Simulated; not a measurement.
# Ba4Pb2C4, PBE: a self-consistent calculation at fixed positions

Program: an electronic-structure code (development build), plane waves with its own PAW datasets. The cell is a known structure type with other elements put in, at an estimated volume. It was generated, and needn't be a real material.

## Input

Lengths are in Å, energies in eV and positions fractional. Keys for the starting density, mixing and convergence are left out.

```yaml
crystal:
  lattice:
    - [3.732212, 0.0, 0.0]
    - [1.866106, -6.070402, 0.0]
    - [0.0, 0.0, -9.152681]
  atoms:
    - { symbol: Ba, position: [0.142, 0.716, 0.931], spin: 0.1 }
    - { symbol: Ba, position: [0.858, 0.284, 0.431], spin: 0.1 }
    - { symbol: Ba, position: [0.858, 0.284, 0.069], spin: 0.1 }
    - { symbol: Ba, position: [0.142, 0.716, 0.569], spin: 0.1 }
    - { symbol: Pb, position: [0.406, 0.188, 0.75], spin: 0.1 }
    - { symbol: Pb, position: [0.594, 0.812, 0.25], spin: 0.1 }
    - { symbol: C, position: [0.755, 0.49, 0.75], spin: 0.1 }
    - { symbol: C, position: [0.245, 0.51, 0.25], spin: 0.1 }
    - { symbol: C, position: [0.5, 0.0, 0.0], spin: 0.1 }
    - { symbol: C, position: [0.5, 0.0, 0.5], spin: 0.1 }
kpoints:
  mp_grid: { grid: [5, 3, 2], shift: [0.5, 0.0, 0.5] }
magnetization:
  spin_polarized: true
scf:
  occupations: { method: fermi_dirac, width: 0.0638 }
hamiltonian:
  pseudopotentials: { kind: paw }
  xc: pbe
basis:
  ecutwfc: 420
total_charge: -1.0
```

## Result

- Free energy: -48591.8972 eV per cell, -4859.1897 eV per atom (its zero depends on the PAW datasets)
- Energy extrapolated to zero smearing: -48591.8544 eV per cell
- Valence electrons: 85
- k-points at the start of the run: 8
- Spin: collinear, with every site's spin moment under 0.01 μB

Electrons near each atom are the smooth valence density's integral over a sphere (radii in Å: Ba 1.40, Pb 1.40, C 1.06). The spheres may overlap, only waves up to 11 Å⁻¹ are summed, and the values aren't ionic charges.

| Atom | Electrons |
|---|---|
| Ba 1 | 7.62 |
| Ba 2 | 7.62 |
| Ba 3 | 7.62 |
| Ba 4 | 7.62 |
| Pb 5 | 12.13 |
| Pb 6 | 12.13 |
| C 7 | 3.44 |
| C 8 | 3.44 |
| C 9 | 3.59 |
| C 10 | 3.59 |

Long-wave Fourier components of the smooth valence density, as its integral over the cell times exp(-iG·r), in electrons:

| h k l | d, Å | Re | Im |
|---|---|---|---|
| 0 1 0 | 6.070 | 2.64 | 0.00 |
| 0 1 1 | 5.059 | 9.78 | 0.00 |
| 0 1 -1 | 5.059 | -9.78 | 0.00 |
| 0 0 2 | 4.576 | -4.92 | 0.00 |
| 0 1 2 | 3.654 | 2.49 | 0.00 |
| 0 1 -2 | 3.654 | 2.49 | 0.00 |
| 1 0 0 | 3.567 | -8.76 | 0.00 |
| 1 1 0 | 3.567 | -8.76 | 0.00 |
| 1 0 1 | 3.324 | 9.10 | 0.00 |
| 1 0 -1 | 3.324 | -9.10 | 0.00 |
| 1 1 1 | 3.324 | -9.09 | 0.00 |
| 1 1 -1 | 3.324 | 9.09 | 0.00 |
| 0 2 0 | 3.035 | -13.7 | 0.00 |
| 0 2 1 | 2.881 | 11.8 | 0.00 |

This state isn't known to be the ground state.
